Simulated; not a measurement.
# Pr3Mg3Pt3, a composed functional: a self-consistent calculation at fixed positions

Program: an electronic-structure code (development build), plane waves with its own PAW datasets. The cell is a slab in vacuum. It was generated, and needn't be a real material.

## Input

Lengths are in Å, energies in eV and positions fractional. Keys for the starting density, mixing and convergence are left out.

```yaml
crystal:
  lattice:
    - [7.629181, 0.0, 0.0]
    - [-4.103456, -7.796948, 0.0]
    - [0.0, 0.0, 15.466075]
  atoms:
    - { symbol: Pr, position: [0.130377, 0.825256, 0.170711] }
    - { symbol: Pr, position: [0.573017, 0.697831, 0.205463] }
    - { symbol: Pr, position: [0.655132, 0.108232, 0.078591] }
    - { symbol: Mg, position: [0.106619, 0.425076, 0.136282] }
    - { symbol: Mg, position: [0.778389, 0.792121, 0.013525] }
    - { symbol: Mg, position: [0.381158, 0.25136, 0.189739] }
    - { symbol: Pt, position: [0.059894, 0.108929, 0.073642] }
    - { symbol: Pt, position: [0.353137, 0.719647, 0.03671] }
    - { symbol: Pt, position: [0.754052, 0.489048, 0.11283] }
kpoints:
  mp_grid: { grid: [3, 3, 1], shift: [0.0, 0.5, 0.0] }
magnetization:
  spin_polarized: false
scf:
  occupations: { method: fermi_dirac }
  lower_state_search: "off"
hamiltonian:
  pseudopotentials: { kind: paw }
  xc:
    exchange: { pbe: { weight: 1.0, kappa: 0.624, mu: 0.257 } }
    correlation: pbe
basis:
  ecutwfc: 420
```

## Result

- Free energy: -64387.8783 eV per cell, -7154.2087 eV per atom (its zero depends on the PAW datasets)
- Energy extrapolated to zero smearing: -64386.9476 eV per cell
- Valence electrons: 123
- k-points at the start of the run: 5
- Spin: not polarised

Electrons near each atom are the smooth valence density's integral over a sphere (radii in Å: Pr 1.40, Mg 1.40, Pt 1.40). The spheres may overlap, only waves up to 11 Å⁻¹ are summed, and the values aren't ionic charges.

| Atom | Electrons |
|---|---|
| Pr 1 | 10.36 |
| Pr 2 | 10.37 |
| Pr 3 | 10.35 |
| Mg 4 | 8.87 |
| Mg 5 | 8.81 |
| Mg 6 | 8.86 |
| Pt 7 | 16.81 |
| Pt 8 | 16.77 |
| Pt 9 | 16.80 |

Long-wave Fourier components of the smooth valence density, as the integral over the cell of the density times exp(-iG·r), in electrons:

| h k l | d, Å | Re | Im |
|---|---|---|---|
| 0 0 1 | 15.466 | 86.8 | -69.6 |
| 0 1 0 | 7.797 | -2.79 | 13.4 |
| 0 0 2 | 7.733 | 19.3 | -79.3 |
| 0 1 1 | 6.962 | 3.88 | 16.6 |
| 0 1 -1 | 6.962 | -0.66 | 3.01 |
| 1 -1 0 | 6.952 | 8.31 | 3.85 |
| 1 0 0 | 6.751 | -0.37 | -0.02 |
| 1 -1 1 | 6.340 | -2.87 | 1.36 |
| 1 -1 -1 | 6.340 | 8.10 | 13.8 |
| 1 0 1 | 6.187 | 1.38 | 3.76 |
| 1 0 -1 | 6.187 | 6.04 | 0.95 |
| 0 1 2 | 5.490 | 6.76 | 13.0 |
| 0 1 -2 | 5.490 | 13.2 | 1.19 |
| 1 -1 2 | 5.170 | -8.80 | 14.3 |

This state isn't known to be the ground state. Spin polarisation was switched off, and a magnetic state may lie much lower.
